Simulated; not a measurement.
# Rb2O2Co, HSE06: a self-consistent calculation at fixed positions

Program: an electronic-structure code (development build), plane waves with its own PAW datasets. The cell is a known structure type with other elements put in, at an estimated volume. It was generated, and needn't be a real material.

## Input

Lengths are in Å, energies in eV and positions fractional. Keys for the starting density, mixing and convergence are left out.

```yaml
crystal:
  lattice:
    - [0.0, 4.22637391, 0.0]
    - [4.22637391, 0.0, 0.0]
    - [2.11318746, 2.11318746, -6.66825732]
  atoms:
    - { symbol: Rb, position: [0.3451, 0.3451, 0.3098] }
    - { symbol: Rb, position: [0.6549, 0.6549, 0.6902] }
    - { symbol: O, position: [0.1273, 0.1273, 0.7454] }
    - { symbol: O, position: [0.8727, 0.8727, 0.2546] }
    - { symbol: Co, position: [0.0, 0.0, 0.0], spin: 3.0 }
kpoints:
  mp_grid: { grid: [5, 5, 3], shift: [0, 0, 0] }
magnetization:
  spin_polarized: true
scf:
  occupations: { method: fermi_dirac }
hamiltonian:
  pseudopotentials: { kind: paw }
  xc: hse06
basis:
  ecutwfc: 420
```

## Result

- Free energy: -12799.6072 eV per cell, -2559.9214 eV per atom (its zero depends on the PAW datasets)
- Energy extrapolated to zero smearing: -12799.6072 eV per cell
- Valence electrons: 47
- k-points at the start of the run: 24
- Spin: collinear
- Total spin moment of the cell: about 3.0 μB

Electrons near each atom are the smooth valence density's integral over a sphere (radii in Å: Rb 1.40, O 0.95, Co 1.39). The spheres may overlap, only waves up to 11 Å⁻¹ are summed, and the values aren't ionic charges. The spin moments are the program's own, from other spheres that don't overlap.

| Atom | Electrons | Spin moment, μB |
|---|---|---|
| Rb 1 | 7.48 | 0.00 |
| Rb 2 | 7.48 | 0.00 |
| O 3 | 5.69 | 0.22 |
| O 4 | 5.69 | 0.22 |
| Co 5 | 17.54 | 2.30 |

Long-wave Fourier components of the smooth valence density, as its integral over the cell times exp(-iG·r), in electrons:

| h k l | d, Å | Re | Im |
|---|---|---|---|
| 0 0 1 | 6.668 | 9.93 | 0.00 |
| 0 1 0 | 4.029 | 15.1 | 0.00 |
| 0 1 1 | 4.029 | 15.1 | 0.00 |
| 1 0 0 | 4.029 | 15.1 | 0.00 |
| 1 0 1 | 4.029 | 15.1 | 0.00 |
| 0 0 2 | 3.334 | -3.83 | 0.00 |
| 0 1 2 | 3.063 | 14.1 | 0.00 |
| 0 1 -1 | 3.063 | 14.1 | 0.00 |
| 1 0 2 | 3.063 | 14.1 | 0.00 |
| 1 0 -1 | 3.063 | 14.1 | 0.00 |
| 1 1 1 | 2.989 | 29.8 | 0.00 |
| 1 -1 0 | 2.989 | 29.8 | 0.00 |
| 1 1 0 | 2.727 | 8.77 | 0.00 |
| 1 1 2 | 2.727 | 8.77 | 0.00 |

This state isn't known to be the ground state. A hybrid can settle in a wrong state on a partly filled d or f shell, so these values are doubtful.
